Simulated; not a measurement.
# Pr4O4Cl4Al, r2SCAN: a self-consistent calculation at fixed positions

Program: an electronic-structure code (development build), plane waves with its own PAW datasets. The cell is a crystal's, with a point defect. It was generated, and needn't be a real material.

## Input

Lengths are in Å, energies in eV and positions fractional. Keys for the starting density, mixing and convergence are left out.

```yaml
crystal:
  lattice:
    - [4.112136, -0.001467, -7.048095]
    - [-0.040756, 4.16492, -0.023372]
    - [4.03914, -0.080045, 7.004673]
  atoms:
    - { symbol: Pr, position: [0.411621, 0.505611, 0.59102], spin: 2.0 }
    - { symbol: Pr, position: [0.907499, 0.514346, 0.085976], spin: 2.0 }
    - { symbol: Pr, position: [0.334233, 0.001566, 0.159405], spin: 2.0 }
    - { symbol: Pr, position: [0.834092, 0.003128, 0.655207], spin: 2.0 }
    - { symbol: O, position: [0.991541, 0.000363, 0.992479] }
    - { symbol: O, position: [0.495253, 0.985957, 0.49311] }
    - { symbol: O, position: [0.245197, 0.508013, 0.259822] }
    - { symbol: O, position: [0.76128, 0.480507, 0.761442] }
    - { symbol: Cl, position: [0.174264, 0.502163, 0.828718] }
    - { symbol: Cl, position: [0.686979, 0.512131, 0.329036] }
    - { symbol: Cl, position: [0.062554, 0.018357, 0.416604] }
    - { symbol: Cl, position: [0.581662, 0.016993, 0.932044] }
    - { symbol: Al, position: [0.725065, 0.967789, 0.173913] }
kpoints:
  mp_grid: { grid: [3, 4, 3], shift: [0.0, 0.5, 0.0] }
magnetization:
  spin_polarized: true
scf:
  occupations: { method: fermi_dirac, width: 0.041 }
hamiltonian:
  pseudopotentials: { kind: paw }
  xc: r2scan
basis:
  ecutwfc: 500
```

## Result

- Free energy: -34964.8702 eV per cell, -2689.6054 eV per atom (its zero depends on the PAW datasets)
- Energy extrapolated to zero smearing: -34964.8440 eV per cell
- Valence electrons: 107
- k-points at the start of the run: 18
- Spin: collinear
- Total spin moment of the cell: about 9.6 μB

Electrons near each atom are the smooth valence density's integral over a sphere (radii in Å: Pr 1.40, O 0.95, Cl 1.28, Al 1.40). The spheres may overlap, only waves up to 11 Å⁻¹ are summed, and the values aren't ionic charges. The spin moments are the program's own, from other spheres that don't overlap.

| Atom | Electrons | Spin moment, μB |
|---|---|---|
| Pr 1 | 10.46 | 2.14 |
| Pr 2 | 10.63 | 2.07 |
| Pr 3 | 10.46 | 2.10 |
| Pr 4 | 10.45 | 2.07 |
| O 5 | 5.70 | -0.06 |
| O 6 | 5.71 | -0.04 |
| O 7 | 5.71 | -0.04 |
| O 8 | 5.72 | -0.04 |
| Cl 9 | 6.25 | 0.00 |
| Cl 10 | 6.31 | 0.01 |
| Cl 11 | 6.28 | 0.02 |
| Cl 12 | 6.58 | 0.02 |
| Al 13 | 3.48 | 0.02 |

Long-wave Fourier components of the smooth valence density, as its integral over the cell times exp(-iG·r), in electrons:

| h k l | d, Å | Re | Im |
|---|---|---|---|
| 1 0 0 | 7.083 | 1.03 | 3.36 |
| 1 0 -1 | 7.026 | 25.4 | 1.24 |
| 0 0 1 | 7.017 | 1.23 | -2.40 |
| 0 1 0 | 4.164 | 1.23 | 0.48 |
| 2 0 -1 | 4.080 | -0.41 | -1.84 |
| 1 0 1 | 4.075 | 1.30 | 1.18 |
| 1 0 -2 | 4.042 | -1.44 | -0.84 |
| 0 1 -1 | 3.617 | -1.28 | 1.53 |
| 1 -1 0 | 3.608 | -0.95 | 1.78 |
| 1 1 -1 | 3.600 | -0.67 | -11.3 |
| 1 1 0 | 3.572 | -0.34 | 0.99 |
| 1 -1 -1 | 3.564 | -0.64 | -12.2 |
| 0 1 1 | 3.546 | 1.70 | -1.79 |
| 2 0 0 | 3.541 | -2.19 | 12.5 |

This state isn't known to be the ground state. An open f shell has many self-consistent states, and a run often ends in a higher one.
